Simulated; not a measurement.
# YRbSe2, r2SCAN: a self-consistent calculation at fixed positions

Program: an electronic-structure code (development build), plane waves with its own PAW datasets. The cell is a known structure type with other elements put in, then strained and with its atoms displaced. It was generated, and needn't be a real material.

## Input

Lengths are in Å, energies in eV and positions fractional. Keys for the starting density, mixing and convergence are left out.

```yaml
crystal:
  lattice:
    - [4.158403, 0.129359, -0.214398]
    - [-1.967173, 3.546607, 0.057457]
    - [-2.445214, 1.031025, 8.038585]
  atoms:
    - { symbol: "Y", position: [0.555617, 0.549146, 0.505568] }
    - { symbol: Rb, position: [0.974131, 0.972455, 0.988705] }
    - { symbol: Se, position: [0.268344, 0.77941, 0.683761] }
    - { symbol: Se, position: [0.765305, 0.271859, 0.314795] }
kpoints:
  mp_grid: { grid: [5, 5, 3], shift: [0.5, 0.0, 0.5] }
magnetization:
  spin_polarized: false
scf:
  occupations: { method: fermi_dirac, width: 0.0124 }
  lower_state_search: "off"
hamiltonian:
  pseudopotentials: { kind: paw }
  xc: r2scan
basis:
  ecutwfc: 500
```

## Result

- Free energy: -18101.7244 eV per cell, -4525.4311 eV per atom (its zero depends on the PAW datasets)
- Energy extrapolated to zero smearing: -18101.7244 eV per cell
- Valence electrons: 52
- k-points at the start of the run: 38
- Spin: not polarised

Electrons near each atom are the smooth valence density's integral over a sphere (radii in Å: Y 1.40, Rb 1.40, Se 1.40). The spheres may overlap, only waves up to 11 Å⁻¹ are summed, and the values aren't ionic charges.

| Atom | Electrons |
|---|---|
| Y 1 | 8.85 |
| Rb 2 | 7.49 |
| Se 3 | 15.24 |
| Se 4 | 15.18 |

Long-wave Fourier components of the smooth valence density, as its integral over the cell times exp(-iG·r), in electrons:

| h k l | d, Å | Re | Im |
|---|---|---|---|
| 0 0 1 | 7.915 | -13.9 | 0.80 |
| 0 0 2 | 3.958 | -5.25 | 0.15 |
| 1 0 -1 | 3.625 | -11.2 | 0.97 |
| 1 0 0 | 3.587 | -1.05 | 2.97 |
| 0 1 0 | 3.576 | -0.32 | 2.68 |
| 1 -1 -1 | 3.499 | 8.24 | 0.12 |
| 0 1 1 | 3.428 | -11.4 | 2.58 |
| 1 -1 0 | 3.290 | -12.8 | -1.58 |
| 1 -1 -2 | 3.117 | 25.3 | 0.20 |
| 0 1 -1 | 3.113 | 29.7 | -4.39 |
| 1 0 -2 | 3.066 | 15.5 | -0.29 |
| 1 0 1 | 2.998 | 29.0 | -3.03 |
| 0 1 2 | 2.841 | 14.1 | 0.73 |
| 1 -1 1 | 2.722 | 7.42 | 1.07 |

This state isn't known to be the ground state.
